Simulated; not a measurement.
# GeOH, a composed functional: a self-consistent calculation at fixed positions

Program: an electronic-structure code (development build), plane waves with its own PAW datasets. The system is an isolated atom, molecule or cluster in a periodic box.

## Input

Lengths are in Å, energies in eV and positions fractional. Keys for the starting density, mixing and convergence are left out.

```yaml
crystal:
  lattice:
    - [10.506585, 0.0, 0.0]
    - [0.0, 9.427306, 0.0]
    - [0.0, 0.0, 8.27018]
  atoms:
    - { symbol: Ge, position: [0.506138925, 0.452112066, 0.498042079], spin: 1.0 }
    - { symbol: O, position: [0.624711302, 0.547887934, 0.51013839], spin: 0.0 }
    - { symbol: H, position: [0.375288698, 0.520589508, 0.48986161], spin: 0.0 }
kpoints:
  mp_grid: { grid: [1, 1, 1], shift: [0, 0, 0] }
magnetization:
  spin_polarized: true
scf:
  occupations: { method: fermi_dirac }
hamiltonian:
  pseudopotentials: { kind: paw }
  xc: { exchange: pbe, correlation: pbe, exx: { coeff: 0.091 } }
basis:
  ecutwfc: 420
```

## Result

- Free energy: -4874.6539 eV per cell, -1624.8846 eV per atom (its zero depends on the PAW datasets)
- Energy extrapolated to zero smearing: -4874.6538 eV per cell
- Valence electrons: 21
- k-points at the start of the run: 1
- Spin: collinear
- Total spin moment of the cell: about 1.0 μB

Electrons near each atom are the smooth valence density's integral over a sphere (radii in Å: Ge 1.40, O 0.95, H 0.66). The spheres may overlap, only waves up to 11 Å⁻¹ are summed, and the values aren't ionic charges. The spin moments are the program's own, from other spheres that don't overlap.

| Atom | Electrons | Spin moment, μB |
|---|---|---|
| Ge 1 | 14.16 | 0.04 |
| O 2 | 5.75 | 0.21 |
| H 3 | 0.68 | 0.14 |

Long-wave Fourier components of the smooth valence density, as its integral over the cell times exp(-iG·r), in electrons:

| h k l | d, Å | Re | Im |
|---|---|---|---|
| 1 0 0 | 10.507 | -18.1 | 4.21 |
| 0 1 0 | 9.427 | -19.2 | -1.93 |
| 0 0 1 | 8.270 | -19.9 | 0.17 |
| 1 1 0 | 7.017 | 15.6 | -1.43 |
| 1 -1 0 | 7.017 | 17.6 | -6.26 |
| 1 0 1 | 6.498 | 16.9 | -4.06 |
| 1 0 -1 | 6.498 | 17.6 | -3.92 |
| 0 1 1 | 6.217 | 18.1 | 1.69 |
| 0 1 -1 | 6.217 | 18.4 | 2.00 |
| 1 1 1 | 5.351 | -14.4 | 1.32 |
| 1 1 -1 | 5.351 | -15.2 | 1.35 |
| 1 -1 1 | 5.351 | -16.6 | 6.10 |
| 1 -1 -1 | 5.351 | -17.0 | 5.80 |
| 2 0 0 | 5.253 | 11.8 | -5.68 |

This state isn't known to be the ground state.
